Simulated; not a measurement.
# BiCm, PBE: a self-consistent calculation at fixed positions

Program: an electronic-structure code (development build), plane waves with its own PAW datasets. The cell matches entry 1527406 of the Crystallography Open Database, at 1.000 times its volume per atom.

## Input

Lengths are in Å, energies in eV and positions fractional. Keys for the starting density, mixing and convergence are left out.

```yaml
crystal:
  lattice:
    - [0.0, 3.163572, 3.163572]
    - [3.163572, 0.0, 3.163572]
    - [3.163572, 3.163572, 0.0]
  atoms:
    - { symbol: Bi, position: [0.0, 0.0, 0.0] }
    - { symbol: Cm, position: [0.5, 0.5, 0.5] }
kpoints:
  mp_grid: { grid: [5, 5, 5], shift: [0.0, 0.0, 0.0] }
magnetization:
  spin_polarized: false
scf:
  occupations: { method: fermi_dirac }
  lower_state_search: "off"
hamiltonian:
  pseudopotentials: { kind: paw }
  xc: pbe
basis:
  ecutwfc: 420
```

## Result

- Free energy: -28587.5353 eV per cell, -14293.7676 eV per atom (its zero depends on the PAW datasets)
- Energy extrapolated to zero smearing: -28587.1601 eV per cell
- Valence electrons: 33
- k-points at the start of the run: 10
- Spin: not polarised

Electrons near each atom are the smooth valence density's integral over a sphere (radii in Å: Bi 1.40, Cm 1.40). The spheres may overlap, only waves up to 11 Å⁻¹ are summed, and the values aren't ionic charges.

| Atom | Electrons |
|---|---|
| Bi 1 | 13.06 |
| Cm 2 | 15.47 |

Long-wave Fourier components of the smooth valence density, as its integral over the cell times exp(-iG·r), in electrons:

| h k l | d, Å | Re | Im |
|---|---|---|---|
| 0 0 1 | 3.653 | -1.88 | 0.00 |
| 0 1 0 | 3.653 | -1.88 | 0.00 |
| 1 0 0 | 3.653 | -1.88 | 0.00 |
| 1 1 1 | 3.653 | -1.88 | 0.00 |
| 0 1 1 | 3.164 | 18.5 | 0.00 |
| 1 0 1 | 3.164 | 18.5 | 0.00 |
| 1 1 0 | 3.164 | 18.5 | 0.00 |
| 0 1 -1 | 2.237 | 12.0 | 0.00 |
| 1 0 -1 | 2.237 | 12.0 | 0.00 |
| 1 1 2 | 2.237 | 12.0 | 0.00 |
| 1 2 1 | 2.237 | 12.0 | 0.00 |
| 1 -1 0 | 2.237 | 12.0 | 0.00 |
| 2 1 1 | 2.237 | 12.0 | 0.00 |
| 0 1 2 | 1.908 | -1.17 | 0.00 |

This state isn't known to be the ground state.
